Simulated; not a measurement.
# Sc4Sn4Al2, PBE: a self-consistent calculation at fixed positions

Program: an electronic-structure code (development build), plane waves with its own PAW datasets. The cell is a known structure type with other elements put in, then strained and with its atoms displaced. It was generated, and needn't be a real material.

## Input

Lengths are in Å, energies in eV and positions fractional. Keys for the starting density, mixing and convergence are left out.

```yaml
crystal:
  lattice:
    - [7.327333, 0.033721, -0.055188]
    - [0.033721, 7.34443, 0.014336]
    - [-0.030198, 0.007845, 3.995103]
  atoms:
    - { symbol: Sc, position: [0.171978, 0.674573, 0.50009] }
    - { symbol: Sc, position: [0.321759, 0.17259, 0.498426] }
    - { symbol: Sc, position: [0.825535, 0.336081, 0.496906] }
    - { symbol: Sc, position: [0.672399, 0.818244, 0.499449] }
    - { symbol: Sn, position: [0.377791, 0.875003, 0.000237] }
    - { symbol: Sn, position: [0.126748, 0.373077, 0.999977] }
    - { symbol: Sn, position: [0.629858, 0.11914, 0.010534] }
    - { symbol: Sn, position: [0.873149, 0.627379, 0.9968] }
    - { symbol: Al, position: [0.996174, 0.00266, 0.992135] }
    - { symbol: Al, position: [0.498624, 0.497316, 0.001126] }
kpoints:
  mp_grid: { grid: [3, 3, 5], shift: [0.0, 0.5, 0.5] }
magnetization:
  spin_polarized: false
scf:
  occupations: { method: fermi_dirac }
  lower_state_search: "off"
hamiltonian:
  pseudopotentials: { kind: paw }
  xc: pbe
basis:
  ecutwfc: 420
```

## Result

- Free energy: -33718.3034 eV per cell, -3371.8303 eV per atom (its zero depends on the PAW datasets)
- Energy extrapolated to zero smearing: -33718.2073 eV per cell
- Valence electrons: 106
- k-points at the start of the run: 23
- Spin: not polarised

Electrons near each atom are the smooth valence density's integral over a sphere (radii in Å: Sc 1.40, Sn 1.40, Al 1.40). The spheres may overlap, only waves up to 11 Å⁻¹ are summed, and the values aren't ionic charges.

| Atom | Electrons |
|---|---|
| Sc 1 | 9.55 |
| Sc 2 | 9.56 |
| Sc 3 | 9.56 |
| Sc 4 | 9.59 |
| Sn 5 | 12.59 |
| Sn 6 | 12.59 |
| Sn 7 | 12.57 |
| Sn 8 | 12.61 |
| Al 9 | 1.89 |
| Al 10 | 1.88 |

Long-wave Fourier components of the smooth valence density, as its integral over the cell times exp(-iG·r), in electrons:

| h k l | d, Å | Re | Im |
|---|---|---|---|
| 0 1 0 | 7.344 | -0.30 | 0.86 |
| 1 0 0 | 7.327 | 0.15 | 0.38 |
| 1 1 0 | 5.211 | -27.6 | -1.01 |
| 1 -1 0 | 5.163 | -25.7 | 0.18 |
| 0 0 1 | 3.995 | 11.4 | -0.68 |
| 0 2 0 | 3.672 | -14.6 | 0.04 |
| 2 0 0 | 3.663 | -15.9 | -0.38 |
| 1 0 -1 | 3.530 | -0.61 | -0.22 |
| 0 1 1 | 3.515 | 0.33 | -0.69 |
| 0 1 -1 | 3.503 | 1.74 | 0.34 |
| 1 0 1 | 3.485 | 0.17 | 0.96 |
| 1 2 0 | 3.295 | 5.04 | 0.44 |
| 2 1 0 | 3.290 | -5.02 | 0.55 |
| 1 -2 0 | 3.271 | -5.72 | 0.81 |

This state isn't known to be the ground state.
